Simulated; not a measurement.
# Co2Si2Bi, r2SCAN: a self-consistent calculation at fixed positions

Program: an electronic-structure code (development build), plane waves with its own PAW datasets. The cell is a known structure type with other elements put in, then strained and with its atoms displaced. It was generated, and needn't be a real material.

## Input

Lengths are in Å, energies in eV and positions fractional. Keys for the starting density, mixing and convergence are left out.

```yaml
crystal:
  lattice:
    - [0.028046, 4.049694, -0.062471]
    - [4.132019, 0.028046, -0.070138]
    - [2.165295, 2.114812, -4.996597]
  atoms:
    - { symbol: Co, position: [0.810998, 0.289822, 0.448787] }
    - { symbol: Co, position: [0.282431, 0.736372, 0.485706] }
    - { symbol: Si, position: [0.361347, 0.403803, 0.236359] }
    - { symbol: Si, position: [0.621486, 0.597192, 0.752599] }
    - { symbol: Bi, position: [0.988767, 0.916146, 0.04916] }
kpoints:
  mp_grid: { grid: [5, 5, 4], shift: [0.0, 0.0, 0.5] }
magnetization:
  spin_polarized: false
scf:
  occupations: { method: gaussian, width: 0.0161 }
  lower_state_search: "off"
hamiltonian:
  pseudopotentials: { kind: paw }
  xc: r2scan
basis:
  ecutwfc: 500
```

## Result

- Free energy: -23950.6585 eV per cell, -4790.1317 eV per atom (its zero depends on the PAW datasets)
- Energy extrapolated to zero smearing: -23950.6582 eV per cell
- Valence electrons: 57
- k-points at the start of the run: 50
- Spin: not polarised

Electrons near each atom are the smooth valence density's integral over a sphere (radii in Å: Co 1.39, Si 1.40, Bi 1.40). The spheres may overlap, only waves up to 11 Å⁻¹ are summed, and the values aren't ionic charges.

| Atom | Electrons |
|---|---|
| Co 1 | 16.94 |
| Co 2 | 16.76 |
| Si 3 | 3.97 |
| Si 4 | 3.42 |
| Bi 5 | 12.83 |

Long-wave Fourier components of the smooth valence density, as its integral over the cell times exp(-iG·r), in electrons:

| h k l | d, Å | Re | Im |
|---|---|---|---|
| 0 0 1 | 4.926 | -18.2 | -9.60 |
| 0 1 1 | 3.856 | 8.83 | 2.26 |
| 1 0 1 | 3.785 | 7.45 | -2.58 |
| 0 1 0 | 3.764 | 0.74 | 5.21 |
| 1 0 0 | 3.705 | 9.62 | -0.22 |
| 1 1 1 | 2.910 | -15.0 | 6.57 |
| 1 -1 0 | 2.872 | -15.5 | 2.05 |
| 0 1 2 | 2.614 | 9.08 | -0.05 |
| 1 0 2 | 2.589 | 3.08 | -3.65 |
| 1 1 2 | 2.557 | 29.5 | 0.65 |
| 0 1 -1 | 2.529 | 11.1 | 2.82 |
| 1 0 -1 | 2.513 | 2.49 | 4.62 |
| 1 -1 -1 | 2.484 | 26.6 | -10.1 |
| 1 -1 1 | 2.479 | 26.9 | -4.37 |

This state isn't known to be the ground state.
